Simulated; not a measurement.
# Zr4Ga4Ni8, a composed functional: a self-consistent calculation at fixed positions

Program: an electronic-structure code (development build), plane waves with its own PAW datasets. The cell is a slab in vacuum. It was generated, and needn't be a real material.

## Input

Lengths are in Å, energies in eV and positions fractional. Keys for the starting density, mixing and convergence are left out.

```yaml
crystal:
  lattice:
    - [4.290867, 0.0, 0.0]
    - [-2.306793, 3.924169, 0.0]
    - [0.0, 0.0, 23.635878]
  atoms:
    - { symbol: Zr, position: [0.400889, 0.596147, 0.047309] }
    - { symbol: Zr, position: [0.048946, 0.929234, 0.203596] }
    - { symbol: Zr, position: [0.724264, 0.288399, 0.369582] }
    - { symbol: Zr, position: [0.443996, 0.581652, 0.515234] }
    - { symbol: Ga, position: [0.757355, 0.317077, 0.13235] }
    - { symbol: Ga, position: [0.460387, 0.612046, 0.288294] }
    - { symbol: Ga, position: [0.11544, 0.959008, 0.448185] }
    - { symbol: Ga, position: [0.799114, 0.22727, 0.585479] }
    - { symbol: Ni, position: [0.689567, 0.259542, 0.010267] }
    - { symbol: Ni, position: [0.439829, 0.587145, 0.171841] }
    - { symbol: Ni, position: [0.088073, 0.871835, 0.329403] }
    - { symbol: Ni, position: [0.794984, 0.291826, 0.488288] }
    - { symbol: Ni, position: [0.127837, 0.956282, 0.102216] }
    - { symbol: Ni, position: [0.784534, 0.267514, 0.242746] }
    - { symbol: Ni, position: [0.40647, 0.564397, 0.405006] }
    - { symbol: Ni, position: [0.161763, 0.955334, 0.542069] }
kpoints:
  mp_grid: { grid: [5, 5, 1], shift: [0.0, 0.5, 0.0] }
magnetization:
  spin_polarized: false
scf:
  occupations: { method: cold, width: 0.2232 }
  lower_state_search: "off"
hamiltonian:
  pseudopotentials: { kind: paw }
  xc: { exchange: r2scan, correlation: pbe }
basis:
  ecutwfc: 500
```

## Result

- Free energy: -78693.9891 eV per cell, -4918.3743 eV per atom (its zero depends on the PAW datasets)
- Energy extrapolated to zero smearing: -78693.9838 eV per cell
- Valence electrons: 244
- k-points at the start of the run: 13
- Spin: not polarised

Electrons near each atom are the smooth valence density's integral over a sphere (radii in Å: Zr 1.40, Ga 1.40, Ni 1.38). The spheres may overlap, only waves up to 11 Å⁻¹ are summed, and the values aren't ionic charges.

| Atom | Electrons |
|---|---|
| Zr 1 | 9.83 |
| Zr 2 | 10.17 |
| Zr 3 | 10.10 |
| Zr 4 | 10.21 |
| Ga 5 | 12.18 |
| Ga 6 | 12.04 |
| Ga 7 | 12.29 |
| Ga 8 | 11.95 |
| Ni 9 | 17.36 |
| Ni 10 | 17.76 |
| Ni 11 | 17.66 |
| Ni 12 | 17.91 |
| Ni 13 | 17.70 |
| Ni 14 | 17.61 |
| Ni 15 | 17.75 |
| Ni 16 | 17.88 |

Long-wave Fourier components of the smooth valence density, as the integral over the cell of the density times exp(-iG·r), in electrons:

| h k l | d, Å | Re | Im |
|---|---|---|---|
| 0 0 1 | 23.636 | -39.9 | -110 |
| 0 0 2 | 11.818 | 38.7 | -24.2 |
| 0 0 3 | 7.879 | -28.0 | -9.05 |
| 0 0 4 | 5.909 | 15.9 | -19.2 |
| 0 0 5 | 4.727 | 1.18 | 13.5 |
| 0 0 6 | 3.939 | 12.7 | -12.0 |
| 0 1 0 | 3.924 | -2.13 | -18.1 |
| 0 1 1 | 3.871 | 1.59 | 7.63 |
| 0 1 -1 | 3.871 | -15.1 | -15.1 |
| 1 -1 0 | 3.829 | -13.0 | -17.4 |
| 1 -1 1 | 3.780 | -6.42 | -7.05 |
| 1 -1 -1 | 3.780 | 0.27 | 7.56 |
| 0 1 2 | 3.724 | -5.06 | -30.9 |
| 0 1 -2 | 3.724 | 22.9 | -10.0 |

This state isn't known to be the ground state. Spin polarisation was switched off, and a magnetic state may lie much lower.
